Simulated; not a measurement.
# Cl2S6Ba2, ωPBEh: a self-consistent calculation at fixed positions

Program: an electronic-structure code (development build), plane waves with its own PAW datasets. The cell is a known structure type with other elements put in, at an estimated volume. It was generated, and needn't be a real material.

## Input

Lengths are in Å, energies in eV and positions fractional. Keys for the starting density, mixing and convergence are left out.

```yaml
crystal:
  lattice:
    - [6.901662, 0.0, 0.0]
    - [-3.450831, 5.977017, 0.0]
    - [0.0, 0.0, 5.923007]
  atoms:
    - { symbol: Cl, position: [0.0, 0.0, 0.0] }
    - { symbol: Cl, position: [0.0, 0.0, 0.5] }
    - { symbol: S, position: [0.1655, 0.331, 0.25] }
    - { symbol: S, position: [0.8345, 0.1655, 0.75] }
    - { symbol: S, position: [0.669, 0.8345, 0.25] }
    - { symbol: S, position: [0.8345, 0.669, 0.75] }
    - { symbol: S, position: [0.1655, 0.8345, 0.25] }
    - { symbol: S, position: [0.331, 0.1655, 0.75] }
    - { symbol: Ba, position: [0.3333, 0.6667, 0.75] }
    - { symbol: Ba, position: [0.6666, 0.3333, 0.25] }
kpoints:
  mp_grid: { grid: [2, 2, 2], shift: [0, 0, 0] }
magnetization:
  spin_polarized: false
scf:
  occupations: { method: fermi_dirac }
hamiltonian:
  pseudopotentials: { kind: paw }
  xc: wpbeh
basis:
  ecutwfc: 420
```

## Result

The hybrid ran on the mesh above. Its free energy and density were then corrected to a 3×3×3 mesh, by adding the change that a PBE run showed between the two meshes.

- Free energy: -19480.1899 eV per cell, -1948.0190 eV per atom (its zero depends on the PAW datasets)
- Valence electrons: 70
- k-points at the start of the run: 6
- Spin: not polarised

Electrons near each atom are the smooth valence density's integral over a sphere (radii in Å: Cl 1.28, S 1.32, Ba 1.40). The spheres may overlap, only waves up to 11 Å⁻¹ are summed, and the values aren't ionic charges.

| Atom | Electrons |
|---|---|
| Cl 1 | 6.17 |
| Cl 2 | 6.17 |
| S 3 | 5.12 |
| S 4 | 5.12 |
| S 5 | 5.12 |
| S 6 | 5.12 |
| S 7 | 5.12 |
| S 8 | 5.12 |
| Ba 9 | 7.27 |
| Ba 10 | 7.27 |

Long-wave Fourier components of the smooth valence density, as its integral over the cell times exp(-iG·r), in electrons:

| h k l | d, Å | Re | Im |
|---|---|---|---|
| 0 1 0 | 5.977 | 9.37 | 0.00 |
| 1 0 0 | 5.977 | 9.37 | 0.00 |
| 1 -1 0 | 5.977 | 9.37 | 0.00 |
| 0 1 1 | 4.207 | -2.70 | 0.00 |
| 0 1 -1 | 4.207 | 2.70 | 0.00 |
| 1 0 1 | 4.207 | 2.70 | 0.00 |
| 1 0 -1 | 4.207 | -2.70 | 0.00 |
| 1 -1 1 | 4.207 | -2.70 | 0.00 |
| 1 -1 -1 | 4.207 | 2.70 | 0.00 |
| 1 1 0 | 3.451 | 9.53 | 0.00 |
| 1 -2 0 | 3.451 | 9.53 | 0.00 |
| 2 -1 0 | 3.451 | 9.53 | 0.01 |
| 0 2 0 | 2.989 | -4.38 | 0.00 |
| 2 0 0 | 2.989 | -4.38 | 0.00 |

This state isn't known to be the ground state.
